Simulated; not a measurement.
# Ba3Bi3Na3, r2SCAN with spin-orbit coupling: a self-consistent calculation at fixed positions

Program: an electronic-structure code (development build), plane waves with its own PAW datasets. The cell is strained, with displaced atoms. It was generated, and needn't be a real material.

## Input

Lengths are in Å, energies in eV and positions fractional. Keys for the starting density, mixing and convergence are left out.

```yaml
crystal:
  lattice:
    - [4.181802, 7.238917, 0.003428]
    - [-4.206227, 7.253019, -0.040196]
    - [0.025851, -0.01258, 4.970103]
  atoms:
    - { symbol: Ba, position: [0.407364, 0.598842, 0.001587] }
    - { symbol: Ba, position: [0.560218, 0.001395, 0.008121] }
    - { symbol: Ba, position: [0.039154, 0.397941, 0.990614] }
    - { symbol: Bi, position: [0.028956, 0.980749, 0.974893] }
    - { symbol: Na, position: [0.234292, 0.006174, 0.469778] }
    - { symbol: Na, position: [0.025749, 0.751306, 0.463529] }
    - { symbol: Na, position: [0.780075, 0.208712, 0.534414] }
    - { symbol: Bi, position: [0.665338, 0.655152, 0.461286] }
    - { symbol: Bi, position: [0.341674, 0.330989, 0.473888] }
kpoints:
  mp_grid: { grid: [3, 3, 4], shift: [0.0, 0.5, 0.5] }
magnetization:
  noncollinear: true
  spin_orbit: true
scf:
  occupations: { method: methfessel_paxton, width: 0.0255 }
hamiltonian:
  pseudopotentials: { kind: paw_fr }
  xc: r2scan
basis:
  ecutwfc: 500
```

## Result

- Free energy: -59458.5468 eV per cell, -6606.5052 eV per atom (its zero depends on the PAW datasets)
- Energy extrapolated to zero smearing: -59458.5468 eV per cell
- Valence electrons: 102
- k-points at the start of the run: 18
- Spin: spinor wavefunctions, with every site's spin moment under 0.01 μB

Electrons near each atom are the smooth valence density's integral over a sphere (radii in Å: Ba 1.40, Bi 1.40, Na 1.40). The spheres may overlap, only waves up to 11 Å⁻¹ are summed, and the values aren't ionic charges.

| Atom | Electrons |
|---|---|
| Ba 1 | 7.41 |
| Ba 2 | 7.37 |
| Ba 3 | 7.38 |
| Bi 4 | 13.10 |
| Na 5 | 8.35 |
| Na 6 | 8.31 |
| Na 7 | 8.29 |
| Bi 8 | 13.05 |
| Bi 9 | 13.13 |

Long-wave Fourier components of the smooth valence density, as the integral over the cell of the density times exp(-iG·r), in electrons:

| h k l | d, Å | Re | Im |
|---|---|---|---|
| 0 1 0 | 7.270 | 4.81 | 0.80 |
| 1 0 0 | 7.249 | 3.30 | -6.93 |
| 1 1 0 | 7.246 | 4.81 | -1.01 |
| 0 0 1 | 4.970 | -15.3 | -4.52 |
| 1 -1 0 | 4.194 | 18.4 | -4.86 |
| 1 2 0 | 4.192 | 20.8 | -1.02 |
| 2 1 0 | 4.180 | 21.7 | 3.26 |
| 0 1 -1 | 4.125 | 5.02 | -0.63 |
| 1 0 1 | 4.111 | 5.75 | 0.05 |
| 1 1 -1 | 4.108 | 6.73 | -5.90 |
| 1 1 1 | 4.089 | 6.08 | 3.46 |
| 1 0 -1 | 4.087 | 9.74 | -5.89 |
| 0 1 1 | 4.081 | 12.4 | 4.24 |
| 0 2 0 | 3.635 | 1.84 | -2.40 |

This state isn't known to be the ground state.
